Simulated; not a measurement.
# Bi2O6Rb4, a composed functional: a self-consistent calculation at fixed positions

Program: an electronic-structure code (development build), plane waves with its own PAW datasets. The cell is a known structure type with other elements put in, at an estimated volume. It was generated, and needn't be a real material.

## Input

Lengths are in Å, energies in eV and positions fractional. Keys for the starting density, mixing and convergence are left out.

```yaml
crystal:
  lattice:
    - [5.467791, 3.780737, 0.0]
    - [5.467791, -3.780737, 0.0]
    - [0.0, 0.0, -6.065121]
  atoms:
    - { symbol: Bi, position: [0.0924, 0.9076, 0.75] }
    - { symbol: Bi, position: [0.9076, 0.0924, 0.25] }
    - { symbol: O, position: [0.123, 0.123, 0.0] }
    - { symbol: O, position: [0.877, 0.877, 0.5] }
    - { symbol: O, position: [0.877, 0.877, 0.0] }
    - { symbol: O, position: [0.123, 0.123, 0.5] }
    - { symbol: O, position: [0.39, 0.61, 0.81] }
    - { symbol: O, position: [0.61, 0.39, 0.31] }
    - { symbol: Rb, position: [0.4818, 0.1938, 0.75] }
    - { symbol: Rb, position: [0.5182, 0.8062, 0.25] }
    - { symbol: Rb, position: [0.8062, 0.5182, 0.75] }
    - { symbol: Rb, position: [0.1938, 0.4818, 0.25] }
kpoints:
  mp_grid: { grid: [3, 3, 3], shift: [0.0, 0.0, 0.5] }
magnetization:
  spin_polarized: false
scf:
  occupations: { method: fermi_dirac }
  lower_state_search: "off"
hamiltonian:
  pseudopotentials: { kind: paw }
  xc: { exchange: r2scan, correlation: pbesol }
basis:
  ecutwfc: 500
```

## Result

- Free energy: -41409.4813 eV per cell, -3450.7901 eV per atom (its zero depends on the PAW datasets)
- Energy extrapolated to zero smearing: -41409.4247 eV per cell
- Valence electrons: 102
- k-points at the start of the run: 8
- Spin: not polarised

Electrons near each atom are the smooth valence density's integral over a sphere (radii in Å: Bi 1.40, O 0.95, Rb 1.40). The spheres may overlap, only waves up to 11 Å⁻¹ are summed, and the values aren't ionic charges.

| Atom | Electrons |
|---|---|
| Bi 1 | 12.92 |
| Bi 2 | 12.92 |
| O 3 | 5.70 |
| O 4 | 5.70 |
| O 5 | 5.70 |
| O 6 | 5.70 |
| O 7 | 5.55 |
| O 8 | 5.55 |
| Rb 9 | 7.49 |
| Rb 10 | 7.49 |
| Rb 11 | 7.49 |
| Rb 12 | 7.49 |

Long-wave Fourier components of the smooth valence density, as its integral over the cell times exp(-iG·r), in electrons:

| h k l | d, Å | Re | Im |
|---|---|---|---|
| 0 1 0 | 6.220 | 18.8 | 0.00 |
| 1 0 0 | 6.220 | 18.8 | 0.00 |
| 1 1 0 | 5.468 | 23.4 | 0.00 |
| 0 1 1 | 4.342 | -8.25 | 2.63 |
| 0 1 -1 | 4.342 | 8.25 | 2.63 |
| 1 0 1 | 4.342 | 8.25 | -2.63 |
| 1 0 -1 | 4.342 | -8.25 | -2.63 |
| 1 -1 0 | 3.781 | 25.2 | 0.00 |
| 1 2 0 | 3.284 | 4.94 | 0.00 |
| 2 1 0 | 3.284 | 4.94 | 0.00 |
| 1 -1 1 | 3.208 | 24.1 | 3.55 |
| 1 -1 -1 | 3.208 | -24.1 | 3.55 |
| 0 2 0 | 3.110 | 10.5 | 0.00 |
| 2 0 0 | 3.110 | 10.5 | 0.00 |

This state isn't known to be the ground state.
